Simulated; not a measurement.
# Mn2Al2F10, PBE: a self-consistent calculation at fixed positions

Program: an electronic-structure code (development build), plane waves with its own PAW datasets. The cell is strained, with displaced atoms. It was generated, and needn't be a real material.

## Input

Lengths are in Å, energies in eV and positions fractional. Keys for the starting density, mixing and convergence are left out.

```yaml
crystal:
  lattice:
    - [3.570513, -0.025755, -0.002861]
    - [1.820666, -4.937196, -0.022766]
    - [0.007613, -0.041299, -9.627649]
  atoms:
    - { symbol: Mn, position: [0.469093, 0.015742, 0.011813] }
    - { symbol: Mn, position: [0.540394, 0.974448, 0.481552] }
    - { symbol: Al, position: [0.180061, 0.578864, 0.749477] }
    - { symbol: Al, position: [0.792522, 0.401197, 0.25796] }
    - { symbol: F, position: [0.364013, 0.342104, 0.869385] }
    - { symbol: F, position: [0.673616, 0.66196, 0.388793] }
    - { symbol: F, position: [0.683029, 0.641538, 0.117537] }
    - { symbol: F, position: [0.320487, 0.33235, 0.614121] }
    - { symbol: F, position: [0.098972, 0.812155, 0.883736] }
    - { symbol: F, position: [0.905431, 0.162529, 0.392056] }
    - { symbol: F, position: [0.967479, 0.110943, 0.109942] }
    - { symbol: F, position: [0.062195, 0.822219, 0.623236] }
    - { symbol: F, position: [0.685885, 0.602786, 0.750971] }
    - { symbol: F, position: [0.309751, 0.398574, 0.259986] }
kpoints:
  mp_grid: { grid: [5, 4, 2], shift: [0.5, 0.0, 0.5] }
magnetization:
  spin_polarized: false
scf:
  occupations: { method: fermi_dirac }
  lower_state_search: "off"
hamiltonian:
  pseudopotentials: { kind: paw }
  xc: pbe
basis:
  ecutwfc: 420
```

## Result

- Free energy: -16962.0076 eV per cell, -1211.5720 eV per atom (its zero depends on the PAW datasets)
- Energy extrapolated to zero smearing: -16961.7300 eV per cell
- Valence electrons: 106
- k-points at the start of the run: 20
- Spin: not polarised

Electrons near each atom are the smooth valence density's integral over a sphere (radii in Å: Mn 1.40, Al 1.40, F 0.96). The spheres may overlap, only waves up to 11 Å⁻¹ are summed, and the values aren't ionic charges.

| Atom | Electrons |
|---|---|
| Mn 1 | 14.11 |
| Mn 2 | 14.41 |
| Al 3 | 6.06 |
| Al 4 | 4.67 |
| F 5 | 6.81 |
| F 6 | 6.82 |
| F 7 | 6.75 |
| F 8 | 6.75 |
| F 9 | 6.76 |
| F 10 | 6.78 |
| F 11 | 6.73 |
| F 12 | 6.77 |
| F 13 | 6.85 |
| F 14 | 6.84 |

Long-wave Fourier components of the smooth valence density, as its integral over the cell times exp(-iG·r), in electrons:

| h k l | d, Å | Re | Im |
|---|---|---|---|
| 0 0 1 | 9.627 | -0.96 | -1.30 |
| 0 1 0 | 4.924 | 11.6 | 2.33 |
| 0 0 2 | 4.814 | 14.7 | 1.87 |
| 0 1 1 | 4.399 | -7.03 | -5.15 |
| 0 1 -1 | 4.369 | 9.05 | 2.39 |
| 0 1 2 | 3.457 | 33.0 | -0.76 |
| 0 1 -2 | 3.427 | 32.1 | 1.69 |
| 1 1 0 | 3.372 | -15.4 | 2.05 |
| 1 0 0 | 3.341 | -16.1 | 0.21 |
| 0 0 3 | 3.209 | -0.08 | -8.54 |
| 1 1 1 | 3.187 | -9.15 | -0.80 |
| 1 1 -1 | 3.178 | 13.4 | -4.96 |
| 1 0 -1 | 3.158 | -10.3 | -7.13 |
| 1 0 1 | 3.155 | 9.95 | -4.80 |

This state isn't known to be the ground state.
